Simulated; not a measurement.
# Bi2YFO4, r2SCAN: a self-consistent calculation at fixed positions

Program: an electronic-structure code (development build), plane waves with its own PAW datasets. The cell is a known structure type with other elements put in, then strained and with its atoms displaced. It was generated, and needn't be a real material.

## Input

Lengths are in Å, energies in eV and positions fractional. Keys for the starting density, mixing and convergence are left out.

```yaml
crystal:
  lattice:
    - [3.680925, 0.007312, 0.020845]
    - [0.007312, 3.677059, -0.042872]
    - [0.051084, -0.105066, 8.968965]
  atoms:
    - { symbol: Bi, position: [0.500246, 0.493189, 0.740438] }
    - { symbol: Bi, position: [0.525391, 0.49805, 0.265696] }
    - { symbol: "Y", position: [0.003916, 0.0165, 0.998439] }
    - { symbol: F, position: [0.003394, 0.988337, 0.498238] }
    - { symbol: O, position: [0.517834, 0.974761, 0.854821] }
    - { symbol: O, position: [0.988788, 0.493361, 0.84926] }
    - { symbol: O, position: [0.516091, 0.99652, 0.143843] }
    - { symbol: O, position: [0.998615, 0.476561, 0.149567] }
kpoints:
  mp_grid: { grid: [5, 5, 2], shift: [0.0, 0.5, 0.0] }
magnetization:
  spin_polarized: false
scf:
  occupations: { method: fermi_dirac }
  lower_state_search: "off"
hamiltonian:
  pseudopotentials: { kind: paw }
  xc: r2scan
basis:
  ecutwfc: 500
```

## Result

- Free energy: -31769.6637 eV per cell, -3971.2080 eV per atom (its zero depends on the PAW datasets)
- Energy extrapolated to zero smearing: -31769.6637 eV per cell
- Valence electrons: 72
- k-points at the start of the run: 26
- Spin: not polarised

Electrons near each atom are the smooth valence density's integral over a sphere (radii in Å: Bi 1.40, Y 1.40, F 0.96, O 0.95). The spheres may overlap, only waves up to 11 Å⁻¹ are summed, and the values aren't ionic charges.

| Atom | Electrons |
|---|---|
| Bi 1 | 13.05 |
| Bi 2 | 12.95 |
| Y 3 | 9.27 |
| F 4 | 6.63 |
| O 5 | 5.90 |
| O 6 | 5.90 |
| O 7 | 5.86 |
| O 8 | 5.89 |

Long-wave Fourier components of the smooth valence density, as its integral over the cell times exp(-iG·r), in electrons:

| h k l | d, Å | Re | Im |
|---|---|---|---|
| 0 0 1 | 8.967 | 14.8 | 0.11 |
| 0 0 2 | 4.483 | -13.0 | 1.03 |
| 1 0 0 | 3.681 | -5.98 | 2.66 |
| 0 1 0 | 3.676 | -6.16 | -0.80 |
| 0 1 -1 | 3.430 | 2.61 | -0.90 |
| 1 0 1 | 3.419 | 2.52 | 0.57 |
| 1 0 -1 | 3.391 | 0.34 | 0.88 |
| 0 1 1 | 3.374 | 1.28 | -1.11 |
| 0 0 3 | 2.989 | -13.6 | -0.46 |
| 0 1 -2 | 2.876 | 27.0 | 0.81 |
| 1 0 2 | 2.861 | 24.0 | -2.05 |
| 1 0 -2 | 2.829 | 24.8 | -1.38 |
| 0 1 2 | 2.811 | 24.3 | -0.05 |
| 1 1 0 | 2.607 | 6.35 | -1.97 |

This state isn't known to be the ground state.
